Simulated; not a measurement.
# TmB2Ir3, PBE: a self-consistent calculation at fixed positions

Program: an electronic-structure code (development build), plane waves with its own PAW datasets. The cell is a known structure type with other elements put in, then strained and with its atoms displaced. It was generated, and needn't be a real material.

## Input

Lengths are in Å, energies in eV and positions fractional. Keys for the starting density, mixing and convergence are left out.

```yaml
crystal:
  lattice:
    - [2.641531, 4.576249, -0.004675]
    - [-2.604894, 4.555097, -0.05247]
    - [0.028911, -0.019957, 3.171142]
  atoms:
    - { symbol: Tm, position: [0.999838, 0.996528, 0.998294] }
    - { symbol: B, position: [0.335403, 0.331531, 0.002655] }
    - { symbol: B, position: [0.657598, 0.670361, 0.995123] }
    - { symbol: Ir, position: [0.501534, 0.499214, 0.505014] }
    - { symbol: Ir, position: [0.494313, 0.005463, 0.4866] }
    - { symbol: Ir, position: [0.008235, 0.497994, 0.487811] }
kpoints:
  mp_grid: { grid: [4, 4, 6], shift: [0.0, 0.0, 0.0] }
magnetization:
  spin_polarized: false
scf:
  occupations: { method: fermi_dirac }
  lower_state_search: "off"
hamiltonian:
  pseudopotentials: { kind: paw }
  xc: pbe
basis:
  ecutwfc: 420
```

## Result

- Free energy: -49032.1682 eV per cell, -8172.0280 eV per atom (its zero depends on the PAW datasets)
- Energy extrapolated to zero smearing: -49031.9394 eV per cell
- Valence electrons: 80
- k-points at the start of the run: 52
- Spin: not polarised

Electrons near each atom are the smooth valence density's integral over a sphere (radii in Å: Tm 1.40, B 1.15, Ir 1.40). The spheres may overlap, only waves up to 11 Å⁻¹ are summed, and the values aren't ionic charges.

| Atom | Electrons |
|---|---|
| Tm 1 | 21.02 |
| B 2 | 3.34 |
| B 3 | 3.24 |
| Ir 4 | 16.55 |
| Ir 5 | 16.58 |
| Ir 6 | 16.50 |

Long-wave Fourier components of the smooth valence density, as its integral over the cell times exp(-iG·r), in electrons:

| h k l | d, Å | Re | Im |
|---|---|---|---|
| 1 1 0 | 4.565 | 3.70 | 0.85 |
| 1 0 0 | 4.565 | 3.49 | -1.08 |
| 0 1 0 | 4.532 | 3.69 | -0.27 |
| 0 0 1 | 3.171 | -12.1 | -1.17 |
| 2 1 0 | 2.642 | 7.87 | 1.69 |
| 0 1 -1 | 2.625 | 22.1 | 0.96 |
| 1 2 0 | 2.623 | 7.80 | 0.74 |
| 1 -1 0 | 2.623 | 7.85 | -0.40 |
| 1 1 -1 | 2.620 | 21.8 | -1.79 |
| 1 0 1 | 2.616 | 21.7 | 0.59 |
| 1 0 -1 | 2.592 | 21.8 | 0.71 |
| 1 1 1 | 2.589 | 21.8 | 1.83 |
| 0 1 1 | 2.571 | 21.5 | 0.56 |
| 2 2 0 | 2.283 | 33.4 | -0.07 |

This state isn't known to be the ground state.
